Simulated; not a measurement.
# VF6Ag2Tl, r2SCAN: a self-consistent calculation at fixed positions

Program: an electronic-structure code (development build), plane waves with its own PAW datasets. The cell is a known structure type with other elements put in, then strained and with its atoms displaced. It was generated, and needn't be a real material.

## Input

Lengths are in Å, energies in eV and positions fractional. Keys for the starting density, mixing and convergence are left out.

```yaml
crystal:
  lattice:
    - [-0.055652, 4.297853, 4.213538]
    - [4.110877, 0.120869, 4.037017]
    - [4.215526, 4.225981, 0.01622]
  atoms:
    - { symbol: V, position: [0.004656, 0.991866, 0.009331] }
    - { symbol: F, position: [0.803166, 0.196083, 0.193107] }
    - { symbol: F, position: [0.207758, 0.791042, 0.208689] }
    - { symbol: F, position: [0.189943, 0.791799, 0.812321] }
    - { symbol: F, position: [0.750451, 0.219246, 0.798952] }
    - { symbol: F, position: [0.204147, 0.202122, 0.796966] }
    - { symbol: F, position: [0.790527, 0.806235, 0.206412] }
    - { symbol: Ag, position: [0.259885, 0.223781, 0.260694] }
    - { symbol: Ag, position: [0.753694, 0.749834, 0.760943] }
    - { symbol: Tl, position: [0.498215, 0.513491, 0.49455] }
kpoints:
  mp_grid: { grid: [4, 4, 4], shift: [0.5, 0.0, 0.5] }
magnetization:
  spin_polarized: false
scf:
  occupations: { method: fermi_dirac }
  lower_state_search: "off"
hamiltonian:
  pseudopotentials: { kind: paw }
  xc: r2scan
basis:
  ecutwfc: 500
```

## Result

- Free energy: -34440.7286 eV per cell, -3444.0729 eV per atom (its zero depends on the PAW datasets)
- Energy extrapolated to zero smearing: -34440.6231 eV per cell
- Valence electrons: 106
- k-points at the start of the run: 32
- Spin: not polarised

Electrons near each atom are the smooth valence density's integral over a sphere (radii in Å: V 1.40, F 0.96, Ag 1.40, Tl 1.40). The spheres may overlap, only waves up to 11 Å⁻¹ are summed, and the values aren't ionic charges.

| Atom | Electrons |
|---|---|
| V 1 | 16.89 |
| F 2 | 6.89 |
| F 3 | 6.83 |
| F 4 | 6.86 |
| F 5 | 6.75 |
| F 6 | 6.84 |
| F 7 | 6.88 |
| Ag 8 | 17.77 |
| Ag 9 | 17.76 |
| Tl 10 | 11.26 |

Long-wave Fourier components of the smooth valence density, as its integral over the cell times exp(-iG·r), in electrons:

| h k l | d, Å | Re | Im |
|---|---|---|---|
| 1 0 0 | 4.932 | 9.48 | 0.02 |
| 1 1 1 | 4.843 | 8.91 | 0.37 |
| 0 0 1 | 4.818 | 12.4 | -1.11 |
| 0 1 0 | 4.658 | 13.9 | 1.45 |
| 1 0 1 | 4.198 | 2.19 | 1.87 |
| 0 1 1 | 4.188 | 3.80 | -2.33 |
| 1 1 0 | 4.112 | 3.05 | 0.38 |
| 2 1 1 | 3.008 | 32.1 | -3.89 |
| 1 0 -1 | 2.993 | 33.7 | 1.82 |
| 1 1 2 | 2.985 | 33.0 | -4.23 |
| 1 -1 0 | 2.946 | 31.7 | -4.16 |
| 1 2 1 | 2.878 | 32.3 | 0.80 |
| 0 1 -1 | 2.871 | 31.2 | 4.55 |
| 2 0 1 | 2.559 | 3.06 | -2.48 |

This state isn't known to be the ground state.
